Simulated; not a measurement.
# SmRh3B2, r2SCAN: a self-consistent calculation at fixed positions

Program: an electronic-structure code (development build), plane waves with its own PAW datasets. The cell is a slab in vacuum. It was generated, and needn't be a real material.

## Input

Lengths are in Å, energies in eV and positions fractional. Keys for the starting density, mixing and convergence are left out.

```yaml
crystal:
  lattice:
    - [3.132105, 0.0, 0.0]
    - [0.207624, -5.165688, 0.0]
    - [0.0, 0.0, 17.470463]
  atoms:
    - { symbol: Sm, position: [0.956226, 0.2051, 0.113672] }
    - { symbol: Rh, position: [0.509677, 0.433619, 0.237622] }
    - { symbol: Rh, position: [0.42953, 0.689298, 0.114762] }
    - { symbol: Rh, position: [0.545323, 0.937425, 0.267085] }
    - { symbol: B, position: [0.014756, 0.722445, 0.034808] }
    - { symbol: B, position: [0.971202, 0.712087, 0.217103] }
kpoints:
  mp_grid: { grid: [6, 4, 1], shift: [0.0, 0.0, 0.0] }
magnetization:
  spin_polarized: true
scf:
  occupations: { method: fermi_dirac }
hamiltonian:
  pseudopotentials: { kind: paw }
  xc: r2scan
basis:
  ecutwfc: 500
```

## Result

- Free energy: -27814.9211 eV per cell, -4635.8202 eV per atom (its zero depends on the PAW datasets)
- Energy extrapolated to zero smearing: -27814.8428 eV per cell
- Valence electrons: 73
- k-points at the start of the run: 14
- Spin: collinear
- Total spin moment of the cell: about 6.0 μB

Electrons near each atom are the smooth valence density's integral over a sphere (radii in Å: Sm 1.40, Rh 1.40, B 1.15). The spheres may overlap, only waves up to 11 Å⁻¹ are summed, and the values aren't ionic charges. The spin moments are the program's own, from other spheres that don't overlap.

| Atom | Electrons | Spin moment, μB |
|---|---|---|
| Sm 1 | 13.86 | 5.53 |
| Rh 2 | 16.48 | -0.08 |
| Rh 3 | 16.68 | -0.07 |
| Rh 4 | 16.32 | -0.01 |
| B 5 | 2.62 | 0.19 |
| B 6 | 3.09 | 0.00 |

Long-wave Fourier components of the smooth valence density, as its integral over the cell times exp(-iG·r), in electrons:

| h k l | d, Å | Re | Im |
|---|---|---|---|
| 0 0 1 | 17.471 | 27.3 | -58.1 |
| 0 0 2 | 8.735 | -27.4 | -31.7 |
| 0 0 3 | 5.824 | -13.8 | 5.73 |
| 0 1 0 | 5.166 | -2.73 | 5.55 |
| 0 1 1 | 4.954 | -1.07 | 4.39 |
| 0 1 -1 | 4.954 | -7.48 | 0.84 |
| 0 1 2 | 4.446 | 1.06 | 7.24 |
| 0 1 -2 | 4.446 | -1.23 | -6.25 |
| 0 0 4 | 4.368 | 3.66 | -8.06 |
| 0 1 3 | 3.864 | 8.59 | 3.43 |
| 0 1 -3 | 3.864 | 6.17 | 1.08 |
| 0 0 5 | 3.494 | -19.1 | -14.3 |
| 0 1 4 | 3.335 | 4.63 | -7.24 |
| 0 1 -4 | 3.335 | -2.74 | 7.47 |

This state isn't known to be the ground state. An open f shell has many self-consistent states, and a run often ends in a higher one.
